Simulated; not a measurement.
# ScAs, PBEsol with spin-orbit coupling: a self-consistent calculation at fixed positions

Program: an electronic-structure code (development build), plane waves with its own PAW datasets. The cell matches entry 9008711 of the Crystallography Open Database, at 1.025 times its volume per atom.

## Input

Lengths are in Å, energies in eV and positions fractional. Keys for the starting density, mixing and convergence are left out.

```yaml
crystal:
  lattice:
    - [0.0, 2.76591092, 2.76591092]
    - [2.76591092, 0.0, 2.76591092]
    - [2.76591092, 2.76591092, 0.0]
  atoms:
    - { symbol: Sc, position: [0.0, 0.0, 0.0] }
    - { symbol: As, position: [0.5, 0.5, 0.5] }
kpoints:
  mp_grid: { grid: [6, 6, 6], shift: [0.0, 0.0, 0.0] }
magnetization:
  noncollinear: true
  spin_orbit: true
scf:
  occupations: { method: fermi_dirac }
hamiltonian:
  pseudopotentials: { kind: paw_fr }
  xc: pbesol
basis:
  ecutwfc: 420
```

## Result

- Free energy: -6927.3587 eV per cell, -3463.6794 eV per atom (its zero depends on the PAW datasets)
- Energy extrapolated to zero smearing: -6927.3526 eV per cell
- Valence electrons: 26
- k-points at the start of the run: 16
- Spin: spinor wavefunctions, with every site's spin moment under 0.01 μB

Electrons near each atom are the smooth valence density's integral over a sphere (radii in Å: Sc 1.40, As 1.40). The spheres may overlap, only waves up to 11 Å⁻¹ are summed, and the values aren't ionic charges.

| Atom | Electrons |
|---|---|
| Sc 1 | 9.50 |
| As 2 | 14.23 |

Long-wave Fourier components of the smooth valence density, as its integral over the cell times exp(-iG·r), in electrons:

| h k l | d, Å | Re | Im |
|---|---|---|---|
| 0 0 1 | 3.194 | -3.92 | 0.00 |
| 0 1 0 | 3.194 | -3.92 | 0.00 |
| 1 0 0 | 3.194 | -3.92 | 0.00 |
| 1 1 1 | 3.194 | -3.92 | 0.00 |
| 0 1 1 | 2.766 | 15.4 | 0.00 |
| 1 0 1 | 2.766 | 15.4 | 0.00 |
| 1 1 0 | 2.766 | 15.4 | 0.00 |
| 0 1 -1 | 1.956 | 10.9 | 0.00 |
| 1 0 -1 | 1.956 | 10.9 | 0.00 |
| 1 1 2 | 1.956 | 10.9 | 0.00 |
| 1 2 1 | 1.956 | 10.9 | 0.00 |
| 1 -1 0 | 1.956 | 10.9 | 0.00 |
| 2 1 1 | 1.956 | 10.9 | 0.00 |
| 0 1 2 | 1.668 | -2.74 | 0.00 |

This state isn't known to be the ground state.
